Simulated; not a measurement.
# K2ScF6Na, PBEsol: a self-consistent calculation at fixed positions

Program: an electronic-structure code (development build), plane waves with its own PAW datasets. The cell is disordered. It was generated, and needn't be a real material.

## Input

Lengths are in Å, energies in eV and positions fractional. Keys for the starting density, mixing and convergence are left out.

```yaml
crystal:
  lattice:
    - [5.325347, -0.159852, 0.398786]
    - [-0.543307, 5.741859, 0.10465]
    - [-0.065722, -0.095039, 5.14228]
  atoms:
    - { symbol: K, position: [0.098094, 0.065681, 0.815742] }
    - { symbol: K, position: [0.727326, 0.517186, 0.829657] }
    - { symbol: Sc, position: [0.249204, 0.548509, 0.213095] }
    - { symbol: F, position: [0.635412, 0.855035, 0.147049] }
    - { symbol: F, position: [0.714586, 0.680286, 0.370212] }
    - { symbol: F, position: [0.436112, 0.756205, 0.600732] }
    - { symbol: F, position: [0.136383, 0.677995, 0.612805] }
    - { symbol: F, position: [0.421549, 0.305284, 0.516098] }
    - { symbol: F, position: [0.293915, 0.120567, 0.301112] }
    - { symbol: Na, position: [0.79162, 0.200689, 0.330397] }
kpoints:
  mp_grid: { grid: [4, 3, 4], shift: [0.5, 0.0, 0.5] }
magnetization:
  spin_polarized: false
scf:
  occupations: { method: gaussian, width: 0.0421 }
  lower_state_search: "off"
hamiltonian:
  pseudopotentials: { kind: paw }
  xc: pbesol
basis:
  ecutwfc: 420
```

## Result

- Free energy: -11415.6483 eV per cell, -1141.5648 eV per atom (its zero depends on the PAW datasets)
- Energy extrapolated to zero smearing: -11415.6445 eV per cell
- Valence electrons: 80
- k-points at the start of the run: 24
- Spin: not polarised

Electrons near each atom are the smooth valence density's integral over a sphere (radii in Å: K 1.40, Sc 1.40, F 0.96, Na 1.40). The spheres may overlap, only waves up to 11 Å⁻¹ are summed, and the values aren't ionic charges.

| Atom | Electrons |
|---|---|
| K 1 | 7.88 |
| K 2 | 7.95 |
| Sc 3 | 9.18 |
| F 4 | 6.68 |
| F 5 | 6.65 |
| F 6 | 6.67 |
| F 7 | 6.70 |
| F 8 | 6.73 |
| F 9 | 6.67 |
| Na 10 | 8.31 |

Long-wave Fourier components of the smooth valence density, as its integral over the cell times exp(-iG·r), in electrons:

| h k l | d, Å | Re | Im |
|---|---|---|---|
| 0 1 0 | 5.725 | -5.41 | 5.93 |
| 1 0 0 | 5.292 | -8.24 | -3.63 |
| 0 0 1 | 5.133 | -15.0 | -9.94 |
| 1 -1 0 | 4.148 | 5.39 | 2.85 |
| 0 1 1 | 3.838 | -1.67 | -2.20 |
| 1 0 1 | 3.807 | 10.5 | 11.7 |
| 0 1 -1 | 3.806 | 8.32 | 2.67 |
| 1 1 0 | 3.668 | -0.09 | -5.18 |
| 1 0 -1 | 3.574 | 2.36 | -1.04 |
| 1 -1 1 | 3.296 | 15.1 | 4.66 |
| 1 -1 -1 | 3.160 | -8.94 | 2.34 |
| 1 1 1 | 3.057 | 5.26 | 4.12 |
| 1 1 -1 | 2.917 | -11.0 | -14.3 |
| 0 2 0 | 2.862 | -9.13 | -16.3 |

This state isn't known to be the ground state.
